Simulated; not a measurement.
# Au3Pb2P4, r2SCAN: a self-consistent calculation at fixed positions

Program: an electronic-structure code (development build), plane waves with its own PAW datasets. The cell is a crystal's, with a point defect. It was generated, and needn't be a real material.

## Input

Lengths are in Å, energies in eV and positions fractional. Keys for the starting density, mixing and convergence are left out.

```yaml
crystal:
  lattice:
    - [3.106548, 0.05485, 0.044729]
    - [1.456913, -5.467879, 0.058815]
    - [-0.155046, 0.071919, -11.701132]
  atoms:
    - { symbol: Au, position: [0.2085, 0.545888, 0.758771] }
    - { symbol: Au, position: [0.806225, 0.438108, 0.250543] }
    - { symbol: Au, position: [0.009138, 0.016814, 0.994486] }
    - { symbol: Pb, position: [0.457466, 0.050809, 0.749062] }
    - { symbol: Pb, position: [0.497559, 0.948433, 0.235904] }
    - { symbol: P, position: [0.223316, 0.593092, 0.947235] }
    - { symbol: P, position: [0.798096, 0.390546, 0.452424] }
    - { symbol: P, position: [0.77059, 0.432237, 0.044118] }
    - { symbol: P, position: [0.185094, 0.581833, 0.542787] }
kpoints:
  mp_grid: { grid: [6, 4, 2], shift: [0.5, 0.0, 0.0] }
magnetization:
  spin_polarized: false
scf:
  occupations: { method: fermi_dirac }
  lower_state_search: "off"
hamiltonian:
  pseudopotentials: { kind: paw }
  xc: r2scan
basis:
  ecutwfc: 500
```

## Result

- Free energy: -66368.5868 eV per cell, -7374.2874 eV per atom (its zero depends on the PAW datasets)
- Energy extrapolated to zero smearing: -66368.5287 eV per cell
- Valence electrons: 105
- k-points at the start of the run: 24
- Spin: not polarised

Electrons near each atom are the smooth valence density's integral over a sphere (radii in Å: Au 1.40, Pb 1.40, P 1.39). The spheres may overlap, only waves up to 11 Å⁻¹ are summed, and the values aren't ionic charges.

| Atom | Electrons |
|---|---|
| Au 1 | 18.07 |
| Au 2 | 17.99 |
| Au 3 | 18.00 |
| Pb 4 | 12.00 |
| Pb 5 | 11.99 |
| P 6 | 5.35 |
| P 7 | 4.87 |
| P 8 | 5.17 |
| P 9 | 4.79 |

Long-wave Fourier components of the smooth valence density, as its integral over the cell times exp(-iG·r), in electrons:

| h k l | d, Å | Re | Im |
|---|---|---|---|
| 0 0 1 | 11.697 | 20.3 | 0.77 |
| 0 0 2 | 5.848 | -26.7 | 1.46 |
| 0 1 0 | 5.492 | -5.43 | -3.23 |
| 0 1 -1 | 4.998 | 21.1 | -0.23 |
| 0 1 1 | 4.946 | 9.80 | -0.19 |
| 0 1 -2 | 4.031 | 15.1 | 2.24 |
| 0 1 2 | 3.977 | 15.8 | -2.54 |
| 0 0 3 | 3.899 | 9.18 | 1.44 |
| 0 1 -3 | 3.200 | 12.0 | -3.60 |
| 0 1 3 | 3.159 | 12.3 | -1.32 |
| 1 0 0 | 3.015 | 6.04 | -3.00 |
| 1 1 0 | 2.960 | 0.04 | -3.88 |
| 1 0 -1 | 2.937 | -15.3 | -0.99 |
| 0 0 4 | 2.924 | 50.9 | 1.81 |

This state isn't known to be the ground state.
